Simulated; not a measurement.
# ThTi2O6, PBE: a self-consistent calculation at fixed positions

Program: an electronic-structure code (development build), plane waves with its own PAW datasets. The cell matches entry 9006639 of the Crystallography Open Database, at 1.004 times its volume per atom.

## Input

Lengths are in Å, energies in eV and positions fractional. Keys for the starting density, mixing and convergence are left out.

```yaml
crystal:
  lattice:
    - [4.91267995, 1.91361248, 0.0]
    - [4.91267995, -1.91361248, 0.0]
    - [3.39343342, 0.0, -6.16752077]
  atoms:
    - { symbol: Th, position: [0.0, 0.0, 0.0] }
    - { symbol: Ti, position: [0.8236, 0.8236, 0.6052], spin: 1.0 }
    - { symbol: Ti, position: [0.1764, 0.1764, 0.3948], spin: 1.0 }
    - { symbol: O, position: [0.98, 0.98, 0.685] }
    - { symbol: O, position: [0.02, 0.02, 0.315] }
    - { symbol: O, position: [0.66, 0.66, 0.885] }
    - { symbol: O, position: [0.34, 0.34, 0.115] }
    - { symbol: O, position: [0.283, 0.283, 0.59] }
    - { symbol: O, position: [0.717, 0.717, 0.41] }
kpoints:
  mp_grid: { grid: [5, 5, 3], shift: [0.5, 0.5, 0.5] }
magnetization:
  spin_polarized: true
scf:
  occupations: { method: fermi_dirac }
hamiltonian:
  pseudopotentials: { kind: paw }
  xc: pbe
basis:
  ecutwfc: 420
```

## Result

- Free energy: -21652.6924 eV per cell, -2405.8547 eV per atom (its zero depends on the PAW datasets)
- Energy extrapolated to zero smearing: -21652.6924 eV per cell
- Valence electrons: 72
- k-points at the start of the run: 24
- Spin: collinear, with every site's spin moment under 0.01 μB

Electrons near each atom are the smooth valence density's integral over a sphere (radii in Å: Th 1.40, Ti 1.40, O 0.95). The spheres may overlap, only waves up to 11 Å⁻¹ are summed, and the values aren't ionic charges.

| Atom | Electrons |
|---|---|
| Th 1 | 8.63 |
| Ti 2 | 12.06 |
| Ti 3 | 12.06 |
| O 4 | 5.77 |
| O 5 | 5.77 |
| O 6 | 5.77 |
| O 7 | 5.77 |
| O 8 | 5.75 |
| O 9 | 5.75 |

Long-wave Fourier components of the smooth valence density, as its integral over the cell times exp(-iG·r), in electrons:

| h k l | d, Å | Re | Im |
|---|---|---|---|
| 0 0 1 | 6.168 | -13.0 | 0.00 |
| 1 1 1 | 4.770 | 9.39 | 0.00 |
| 1 1 0 | 4.304 | -8.08 | 0.00 |
| 0 1 0 | 3.497 | 14.5 | 0.00 |
| 1 0 0 | 3.497 | 14.5 | 0.00 |
| 1 1 2 | 3.400 | 17.9 | 0.00 |
| 0 1 1 | 3.335 | -16.7 | 0.00 |
| 1 0 1 | 3.335 | -16.7 | 0.00 |
| 0 0 2 | 3.084 | 6.40 | 0.00 |
| 1 1 -1 | 2.929 | 16.5 | 0.00 |
| 0 1 -1 | 2.815 | 2.01 | 0.00 |
| 1 0 -1 | 2.815 | 2.01 | 0.00 |
| 0 1 2 | 2.577 | -4.89 | 0.00 |
| 1 0 2 | 2.577 | -4.89 | 0.00 |

This state isn't known to be the ground state.
